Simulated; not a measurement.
# Nb6N10, a composed functional: a self-consistent calculation at fixed positions

Program: an electronic-structure code (development build), plane waves with its own PAW datasets. The cell is a known structure type with other elements put in, at an estimated volume. It was generated, and needn't be a real material.

## Input

Lengths are in Å, energies in eV and positions fractional. Keys for the starting density, mixing and convergence are left out.

```yaml
crystal:
  lattice:
    - [3.88644248, 0.0, 0.0]
    - [1.94322124, -5.10621849, 0.0]
    - [0.0, 0.0, -10.26303969]
  atoms:
    - { symbol: Nb, position: [0.1971, 0.6058, 0.75] }
    - { symbol: Nb, position: [0.8029, 0.3942, 0.25] }
    - { symbol: Nb, position: [0.13455, 0.7309, 0.44094] }
    - { symbol: Nb, position: [0.86545, 0.2691, 0.94094] }
    - { symbol: Nb, position: [0.86545, 0.2691, 0.55906] }
    - { symbol: Nb, position: [0.13455, 0.7309, 0.05906] }
    - { symbol: "N", position: [0.76322, 0.47356, 0.75] }
    - { symbol: "N", position: [0.23678, 0.52644, 0.25] }
    - { symbol: "N", position: [0.04701, 0.90598, 0.88051] }
    - { symbol: "N", position: [0.95299, 0.09402, 0.38051] }
    - { symbol: "N", position: [0.95299, 0.09402, 0.11949] }
    - { symbol: "N", position: [0.04701, 0.90598, 0.61949] }
    - { symbol: "N", position: [0.30862, 0.38276, 0.92622] }
    - { symbol: "N", position: [0.69138, 0.61724, 0.42622] }
    - { symbol: "N", position: [0.69138, 0.61724, 0.07378] }
    - { symbol: "N", position: [0.30862, 0.38276, 0.57378] }
kpoints:
  mp_grid: { grid: [5, 4, 2], shift: [0.0, 0.5, 0.5] }
magnetization:
  spin_polarized: false
scf:
  occupations: { method: fermi_dirac }
  lower_state_search: "off"
hamiltonian:
  pseudopotentials: { kind: paw }
  xc: { exchange: { pbe: 0.21, rpw86: 0.79 }, correlation: lyp }
total_charge: -2
basis:
  ecutwfc: 420
```

## Result

- Free energy: -31361.2574 eV per cell, -1960.0786 eV per atom (its zero depends on the PAW datasets)
- Energy extrapolated to zero smearing: -31361.1697 eV per cell
- Valence electrons: 130
- k-points at the start of the run: 10
- Spin: not polarised

Electrons near each atom are the smooth valence density's integral over a sphere (radii in Å: Nb 1.40, N 1.02). The spheres may overlap, only waves up to 11 Å⁻¹ are summed, and the values aren't ionic charges.

| Atom | Electrons |
|---|---|
| Nb 1 | 11.97 |
| Nb 2 | 11.97 |
| Nb 3 | 12.03 |
| Nb 4 | 12.03 |
| Nb 5 | 12.03 |
| Nb 6 | 12.03 |
| N 7 | 5.12 |
| N 8 | 5.12 |
| N 9 | 5.15 |
| N 10 | 5.15 |
| N 11 | 5.15 |
| N 12 | 5.15 |
| N 13 | 5.18 |
| N 14 | 5.18 |
| N 15 | 5.18 |
| N 16 | 5.18 |

Long-wave Fourier components of the smooth valence density, as its integral over the cell times exp(-iG·r), in electrons:

| h k l | d, Å | Re | Im |
|---|---|---|---|
| 0 0 2 | 5.131 | 12.5 | 0.00 |
| 0 1 0 | 5.106 | -27.5 | 0.00 |
| 0 1 1 | 4.572 | 1.98 | 0.00 |
| 0 1 -1 | 4.572 | -1.98 | 0.00 |
| 1 0 0 | 3.632 | 36.7 | 0.00 |
| 1 1 0 | 3.632 | 36.7 | 0.00 |
| 0 1 2 | 3.620 | 11.4 | 0.00 |
| 0 1 -2 | 3.620 | 11.4 | 0.00 |
| 1 0 1 | 3.424 | 7.97 | 0.00 |
| 1 0 -1 | 3.424 | -7.97 | 0.00 |
| 1 1 1 | 3.424 | -7.97 | 0.00 |
| 1 1 -1 | 3.424 | 7.97 | 0.00 |
| 1 0 2 | 2.965 | 5.96 | 0.00 |
| 1 0 -2 | 2.965 | 5.96 | 0.00 |

This state isn't known to be the ground state.
